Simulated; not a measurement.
# B, PBE: a self-consistent calculation at fixed positions

Program: an electronic-structure code (development build), plane waves with its own PAW datasets. The system is an isolated atom, molecule or cluster in a periodic box.

## Input

Lengths are in Å, energies in eV and positions fractional. Keys for the starting density, mixing and convergence are left out.

```yaml
crystal:
  lattice:
    - [9.29392, 0.0, 0.0]
    - [0.0, 6.045673, 0.0]
    - [0.0, 0.0, 8.725169]
  atoms:
    - { symbol: B, position: [0.670714, 0.235595, 0.677174] }
kpoints:
  mp_grid: { grid: [1, 1, 1], shift: [0.0, 0.0, 0.0] }
magnetization:
  spin_polarized: false
scf:
  occupations: { method: fermi_dirac }
  lower_state_search: "off"
hamiltonian:
  pseudopotentials: { kind: paw }
  xc: pbe
basis:
  ecutwfc: 420
```

## Result

- Free energy: -149.4821 eV per cell, -149.4821 eV per atom (its zero depends on the PAW datasets)
- Energy extrapolated to zero smearing: -149.3497 eV per cell
- Valence electrons: 3
- k-points at the start of the run: 1
- Spin: not polarised

Electrons near each atom are the smooth valence density's integral over a sphere (radii in Å: B 1.15). The spheres may overlap, only waves up to 11 Å⁻¹ are summed, and the values aren't ionic charges.

| Atom | Electrons |
|---|---|
| B 1 | 1.87 |

Long-wave Fourier components of the smooth valence density, as its integral over the cell times exp(-iG·r), in electrons:

| h k l | d, Å | Re | Im |
|---|---|---|---|
| 1 0 0 | 9.294 | -1.28 | 2.35 |
| 0 0 1 | 8.725 | -1.16 | 2.36 |
| 1 0 1 | 6.361 | -1.36 | -1.92 |
| 1 0 -1 | 6.361 | 2.35 | 0.10 |
| 0 1 0 | 6.046 | 0.21 | -2.34 |
| 1 1 0 | 5.068 | 1.76 | 1.17 |
| 1 -1 0 | 5.068 | -1.94 | -0.84 |
| 0 1 1 | 4.969 | 1.78 | 1.09 |
| 0 1 -1 | 4.969 | -1.95 | 0.75 |
| 2 0 0 | 4.647 | -1.05 | -1.62 |
| 1 1 1 | 4.382 | -1.63 | 0.94 |
| 1 1 -1 | 4.382 | 0.25 | -1.86 |
| 1 -1 1 | 4.382 | 1.43 | -1.22 |
| 1 -1 -1 | 4.382 | 0.09 | 1.88 |

This state isn't known to be the ground state.
